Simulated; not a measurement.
# HgSnCu2Se4, a composed functional: a self-consistent calculation at fixed positions

Program: an electronic-structure code (development build), plane waves with its own PAW datasets. The cell is a known structure type with other elements put in, then strained and with its atoms displaced. It was generated, and needn't be a real material.

## Input

Lengths are in Å, energies in eV and positions fractional. Keys for the starting density, mixing and convergence are left out.

```yaml
crystal:
  lattice:
    - [0.031734, 5.828798, -0.094085]
    - [5.93316, 0.031734, 0.059378]
    - [2.924663, 3.021824, -5.773253]
  atoms:
    - { symbol: Hg, position: [0.998782, 0.001743, 0.987437] }
    - { symbol: Sn, position: [0.512062, 0.506797, 0.008652] }
    - { symbol: Cu, position: [0.254461, 0.765805, 0.462215] }
    - { symbol: Cu, position: [0.73635, 0.252032, 0.49792] }
    - { symbol: Se, position: [0.629299, 0.611495, 0.261982] }
    - { symbol: Se, position: [0.396185, 0.823485, 0.733194] }
    - { symbol: Se, position: [0.121111, 0.125614, 0.283469] }
    - { symbol: Se, position: [0.860626, 0.407376, 0.715288] }
kpoints:
  mp_grid: { grid: [4, 4, 3], shift: [0.5, 0.5, 0.0] }
magnetization:
  spin_polarized: false
scf:
  occupations: { method: methfessel_paxton, width: 0.0132 }
  lower_state_search: "off"
hamiltonian:
  pseudopotentials: { kind: paw }
  xc: { exchange: { rpw86: 0.54, b88: 0.46 }, correlation: lyp }
basis:
  ecutwfc: 420
```

## Result

- Free energy: -55178.5914 eV per cell, -6897.3239 eV per atom (its zero depends on the PAW datasets)
- Energy extrapolated to zero smearing: -55178.5914 eV per cell
- Valence electrons: 136
- k-points at the start of the run: 24
- Spin: not polarised

Electrons near each atom are the smooth valence density's integral over a sphere (radii in Å: Hg 1.40, Sn 1.40, Cu 1.40, Se 1.40). The spheres may overlap, only waves up to 11 Å⁻¹ are summed, and the values aren't ionic charges.

| Atom | Electrons |
|---|---|
| Hg 1 | 18.56 |
| Sn 2 | 12.45 |
| Cu 3 | 18.58 |
| Cu 4 | 18.54 |
| Se 5 | 15.21 |
| Se 6 | 15.11 |
| Se 7 | 15.09 |
| Se 8 | 15.12 |

Long-wave Fourier components of the smooth valence density, as its integral over the cell times exp(-iG·r), in electrons:

| h k l | d, Å | Re | Im |
|---|---|---|---|
| 0 0 1 | 5.753 | -14.2 | -3.62 |
| 0 1 0 | 5.317 | 0.86 | 4.09 |
| 1 0 1 | 5.267 | 0.26 | -0.19 |
| 0 1 1 | 5.229 | 2.95 | -0.06 |
| 1 0 0 | 5.132 | 2.04 | 3.59 |
| 1 1 1 | 4.180 | -7.72 | 3.98 |
| 1 -1 0 | 4.133 | -5.45 | -1.93 |
| 1 -1 1 | 3.417 | 49.9 | -37.5 |
| 1 1 2 | 3.396 | 49.3 | 51.3 |
| 1 1 0 | 3.368 | 54.7 | -48.3 |
| 1 -1 -1 | 3.299 | 55.2 | 42.2 |
| 1 0 2 | 3.252 | 16.2 | 3.99 |
| 0 1 -1 | 3.251 | 5.17 | 4.41 |
| 0 1 2 | 3.191 | 5.90 | 2.91 |

This state isn't known to be the ground state.
